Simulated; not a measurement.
# YGe2Hf2, a composed functional: a self-consistent calculation at fixed positions

Program: an electronic-structure code (development build), plane waves with its own PAW datasets. The cell is a known structure type with other elements put in, at an estimated volume. It was generated, and needn't be a real material.

## Input

Lengths are in Å, energies in eV and positions fractional. Keys for the starting density, mixing and convergence are left out.

```yaml
crystal:
  lattice:
    - [4.386184, 0.0, 0.0]
    - [-2.193092, 3.79855, 0.0]
    - [0.0, 0.0, 6.987645]
  atoms:
    - { symbol: "Y", position: [0.0, 0.0, 0.0] }
    - { symbol: Ge, position: [0.3333, 0.6667, 0.2573] }
    - { symbol: Ge, position: [0.6667, 0.3333, 0.7427] }
    - { symbol: Hf, position: [0.3333, 0.6667, 0.642] }
    - { symbol: Hf, position: [0.6667, 0.3333, 0.358] }
kpoints:
  mp_grid: { grid: [3, 3, 2], shift: [0, 0, 0] }
magnetization:
  spin_polarized: false
scf:
  occupations: { method: fermi_dirac }
hamiltonian:
  pseudopotentials: { kind: paw }
  xc:
    exchange: pbe
    correlation: pbe
    exx: { coeff: 0.353, omega: 0.18 }
basis:
  ecutwfc: 420
```

## Result

The hybrid ran on the mesh above. Its free energy and density were then corrected to a 5×5×3 mesh, by adding the change that a PBE run showed between the two meshes.

- Free energy: -43890.2624 eV per cell, -8778.0525 eV per atom (its zero depends on the PAW datasets)
- Valence electrons: 91
- k-points at the start of the run: 8
- Spin: not polarised

Electrons near each atom are the smooth valence density's integral over a sphere (radii in Å: Y 1.40, Ge 1.40, Hf 1.40). The spheres may overlap, only waves up to 11 Å⁻¹ are summed, and the values aren't ionic charges.

| Atom | Electrons |
|---|---|
| Y 1 | 8.78 |
| Ge 2 | 13.40 |
| Ge 3 | 13.40 |
| Hf 4 | 23.96 |
| Hf 5 | 23.96 |

Long-wave Fourier components of the smooth valence density, as its integral over the cell times exp(-iG·r), in electrons:

| h k l | d, Å | Re | Im |
|---|---|---|---|
| 0 0 1 | 6.988 | -21.8 | 0.00 |
| 0 1 0 | 3.799 | -24.2 | 0.00 |
| 1 0 0 | 3.799 | -24.2 | 0.00 |
| 1 -1 0 | 3.799 | -24.2 | 0.00 |
| 0 0 2 | 3.494 | -23.0 | 0.00 |
| 0 1 1 | 3.337 | 10.9 | 0.00 |
| 0 1 -1 | 3.337 | 24.9 | 0.00 |
| 1 0 1 | 3.337 | 24.9 | 0.00 |
| 1 0 -1 | 3.337 | 10.9 | 0.00 |
| 1 -1 1 | 3.337 | 10.9 | 0.00 |
| 1 -1 -1 | 3.337 | 24.9 | 0.00 |
| 0 1 2 | 2.571 | 41.0 | 0.00 |
| 0 1 -2 | 2.571 | -8.44 | 0.00 |
| 1 0 2 | 2.571 | -8.44 | 0.00 |

This state isn't known to be the ground state.
